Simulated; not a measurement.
# BaY2NiO5, r2SCAN +U: a self-consistent calculation at fixed positions

Program: an electronic-structure code (development build), plane waves with its own PAW datasets. The cell is strained, with displaced atoms. It was generated, and needn't be a real material.

## Input

Lengths are in Å, energies in eV and positions fractional. Keys for the starting density, mixing and convergence are left out.

```yaml
crystal:
  lattice:
    - [0.021001, 5.724809, 0.0125]
    - [3.751886, 0.01371, 0.006698]
    - [1.876361, 2.856975, -5.617542]
  atoms:
    - { symbol: Ba, position: [0.507362, 0.020434, 0.996369] }
    - { symbol: "Y", position: [0.212597, 0.186551, 0.579072] }
    - { symbol: "Y", position: [0.799163, 0.783577, 0.385859] }
    - { symbol: Ni, position: [0.008269, 0.483199, 0.006908], spin: 2.0 }
    - { symbol: O, position: [0.367484, 0.66283, 0.699486] }
    - { symbol: O, position: [0.89909, 0.666561, 0.696809] }
    - { symbol: O, position: [0.615459, 0.29693, 0.30415] }
    - { symbol: O, position: [0.097939, 0.323144, 0.300453] }
    - { symbol: O, position: [0.01136, 0.012763, 0.977893] }
kpoints:
  mp_grid: { grid: [4, 5, 3], shift: [0.5, 0.0, 0.0] }
magnetization:
  spin_polarized: true
scf:
  occupations: { method: fermi_dirac, width: 0.0274 }
  lower_state_search: "off"
hamiltonian:
  pseudopotentials: { kind: paw }
  xc: r2scan
  hubbard:
    projectors: all-electron-ortho-atomic
    sites: [{ species: Ni, l: d, u_eff: 1.68 }]
basis:
  ecutwfc: 500
```

## Result

- Free energy: -22385.6478 eV per cell, -2487.2942 eV per atom (its zero depends on the PAW datasets)
- Energy extrapolated to zero smearing: -22385.6478 eV per cell
- Valence electrons: 80
- k-points at the start of the run: 30
- Spin: collinear
- Total spin moment of the cell: about 2.0 μB

Electrons near each atom are the smooth valence density's integral over a sphere (radii in Å: Ba 1.40, Y 1.40, Ni 1.38, O 0.95). The spheres may overlap, only waves up to 11 Å⁻¹ are summed, and the values aren't ionic charges. The spin moments are the program's own, from other spheres that don't overlap.

| Atom | Electrons | Spin moment, μB |
|---|---|---|
| Ba 1 | 7.37 | 0.00 |
| Y 2 | 9.19 | 0.01 |
| Y 3 | 9.03 | 0.00 |
| Ni 4 | 18.04 | 1.59 |
| O 5 | 5.73 | 0.06 |
| O 6 | 5.69 | 0.06 |
| O 7 | 5.77 | 0.06 |
| O 8 | 5.75 | 0.06 |
| O 9 | 5.87 | 0.07 |

Eigenvalues of the Hubbard occupation matrices (spin up; spin down):

- Ni 4 3d: 0.99 0.99 0.99 1.00 1.00; 0.16 0.20 0.98 0.99 0.99

Long-wave Fourier components of the smooth valence density, as its integral over the cell times exp(-iG·r), in electrons:

| h k l | d, Å | Re | Im |
|---|---|---|---|
| 0 0 1 | 5.627 | 7.78 | -1.20 |
| 1 0 0 | 5.112 | 20.5 | -1.44 |
| 1 0 1 | 5.093 | 21.1 | -0.33 |
| 0 1 0 | 3.563 | -9.97 | -2.84 |
| 0 1 1 | 3.555 | -15.5 | -1.43 |
| 1 1 1 | 3.148 | -2.40 | 2.23 |
| 1 0 -1 | 3.144 | 4.83 | 0.19 |
| 1 0 2 | 3.131 | 4.17 | -2.65 |
| 1 -1 0 | 3.127 | -3.46 | 0.65 |
| 2 0 1 | 2.862 | 13.2 | -2.86 |
| 0 0 2 | 2.813 | 9.69 | 0.92 |
| 1 1 0 | 2.754 | -19.4 | -0.19 |
| 1 1 2 | 2.741 | -18.5 | -1.53 |
| 1 -1 1 | 2.734 | -17.8 | 3.54 |

This state isn't known to be the ground state.
